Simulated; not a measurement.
# Sb4Os2, PBE: a self-consistent calculation at fixed positions

Program: an electronic-structure code (development build), plane waves with its own PAW datasets. The cell is strained, with displaced atoms. It was generated, and needn't be a real material.

## Input

Lengths are in Å, energies in eV and positions fractional. Keys for the starting density, mixing and convergence are left out.

```yaml
crystal:
  lattice:
    - [5.944228, 0.033722, -0.046271]
    - [0.037949, 6.790333, -0.013609]
    - [-0.025014, -0.006538, 3.250444]
  atoms:
    - { symbol: Sb, position: [0.182333, 0.35421, 0.008022] }
    - { symbol: Sb, position: [0.819427, 0.627853, 0.015847] }
    - { symbol: Sb, position: [0.686229, 0.134332, 0.484732] }
    - { symbol: Sb, position: [0.315675, 0.859072, 0.49011] }
    - { symbol: Os, position: [0.006197, 0.998099, 0.007051] }
    - { symbol: Os, position: [0.50981, 0.486898, 0.470785] }
kpoints:
  mp_grid: { grid: [3, 3, 6], shift: [0.5, 0.0, 0.0] }
magnetization:
  spin_polarized: false
scf:
  occupations: { method: fermi_dirac }
  lower_state_search: "off"
hamiltonian:
  pseudopotentials: { kind: paw }
  xc: pbe
basis:
  ecutwfc: 420
```

## Result

- Free energy: -48706.7500 eV per cell, -8117.7917 eV per atom (its zero depends on the PAW datasets)
- Energy extrapolated to zero smearing: -48706.7436 eV per cell
- Valence electrons: 92
- k-points at the start of the run: 28
- Spin: not polarised

Electrons near each atom are the smooth valence density's integral over a sphere (radii in Å: Sb 1.40, Os 1.40). The spheres may overlap, only waves up to 11 Å⁻¹ are summed, and the values aren't ionic charges.

| Atom | Electrons |
|---|---|
| Sb 1 | 13.25 |
| Sb 2 | 13.26 |
| Sb 3 | 13.28 |
| Sb 4 | 13.25 |
| Os 5 | 14.97 |
| Os 6 | 14.95 |

Long-wave Fourier components of the smooth valence density, as its integral over the cell times exp(-iG·r), in electrons:

| h k l | d, Å | Re | Im |
|---|---|---|---|
| 0 1 0 | 6.790 | -0.02 | -1.62 |
| 1 0 0 | 5.943 | 0.57 | 0.32 |
| 1 1 0 | 4.497 | 12.7 | -1.06 |
| 1 -1 0 | 4.447 | 12.0 | -2.40 |
| 0 2 0 | 3.395 | 14.3 | 1.46 |
| 0 0 1 | 3.250 | 0.17 | -5.19 |
| 2 0 0 | 2.972 | -5.64 | -1.56 |
| 1 2 0 | 2.962 | 31.4 | 1.09 |
| 0 1 -1 | 2.936 | -4.86 | -1.30 |
| 1 -2 0 | 2.934 | -30.8 | 4.10 |
| 0 1 1 | 2.927 | -4.99 | 1.12 |
| 1 0 -1 | 2.870 | 30.5 | -2.19 |
| 1 0 1 | 2.833 | 31.5 | 0.23 |
| 2 1 0 | 2.734 | -18.8 | -0.46 |

This state isn't known to be the ground state.
